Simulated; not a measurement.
# Ni4Ta2, r2SCAN: a self-consistent calculation at fixed positions

Program: an electronic-structure code (development build), plane waves with its own PAW datasets. The cell is a known structure type with other elements put in, then strained and with its atoms displaced. It was generated, and needn't be a real material.

## Input

Lengths are in Å, energies in eV and positions fractional. Keys for the starting density, mixing and convergence are left out.

```yaml
crystal:
  lattice:
    - [0.022995, 3.387549, 3.331261]
    - [3.267365, 0.060169, 3.294087]
    - [3.306382, 3.389392, 0.021152]
  atoms:
    - { symbol: Ni, position: [0.63441, 0.597813, 0.61742] }
    - { symbol: Ni, position: [0.143176, 0.668573, 0.613633] }
    - { symbol: Ni, position: [0.592902, 0.623172, 0.127313] }
    - { symbol: Ni, position: [0.633556, 0.113854, 0.664764] }
    - { symbol: Ta, position: [0.034889, 0.980423, 0.004908] }
    - { symbol: Ta, position: [0.218476, 0.266785, 0.325855] }
kpoints:
  mp_grid: { grid: [5, 5, 5], shift: [0.5, 0.5, 0.0] }
magnetization:
  spin_polarized: false
scf:
  occupations: { method: methfessel_paxton, width: 0.0146 }
  lower_state_search: "off"
hamiltonian:
  pseudopotentials: { kind: paw }
  xc: r2scan
basis:
  ecutwfc: 500
```

## Result

- Free energy: -43269.5734 eV per cell, -7211.5956 eV per atom (its zero depends on the PAW datasets)
- Energy extrapolated to zero smearing: -43269.5734 eV per cell
- Valence electrons: 98
- k-points at the start of the run: 63
- Spin: not polarised

Electrons near each atom are the smooth valence density's integral over a sphere (radii in Å: Ni 1.38, Ta 1.40). The spheres may overlap, only waves up to 11 Å⁻¹ are summed, and the values aren't ionic charges.

| Atom | Electrons |
|---|---|
| Ni 1 | 18.50 |
| Ni 2 | 18.52 |
| Ni 3 | 18.39 |
| Ni 4 | 18.46 |
| Ta 5 | 11.42 |
| Ta 6 | 11.49 |

Long-wave Fourier components of the smooth valence density, as the integral over the cell of the density times exp(-iG·r), in electrons:

| h k l | d, Å | Re | Im |
|---|---|---|---|
| 1 1 1 | 3.863 | -14.3 | -8.31 |
| 0 0 1 | 3.831 | -15.2 | 14.5 |
| 1 0 0 | 3.828 | -13.4 | 8.90 |
| 0 1 0 | 3.772 | -11.6 | 15.1 |
| 1 0 1 | 3.358 | -6.50 | 0.60 |
| 1 1 0 | 3.302 | 9.78 | -2.04 |
| 0 1 1 | 3.275 | 3.99 | 5.14 |
| 2 1 1 | 2.375 | 8.82 | 2.61 |
| 1 1 2 | 2.367 | 6.35 | -17.3 |
| 0 1 -1 | 2.334 | 8.44 | -4.22 |
| 1 0 -1 | 2.331 | 8.18 | 2.65 |
| 1 -1 0 | 2.323 | 8.29 | -1.07 |
| 1 2 1 | 2.319 | 7.02 | -8.13 |
| 2 1 2 | 2.037 | 21.2 | -13.9 |

This state isn't known to be the ground state. Spin polarisation was switched off, and a magnetic state may lie much lower.
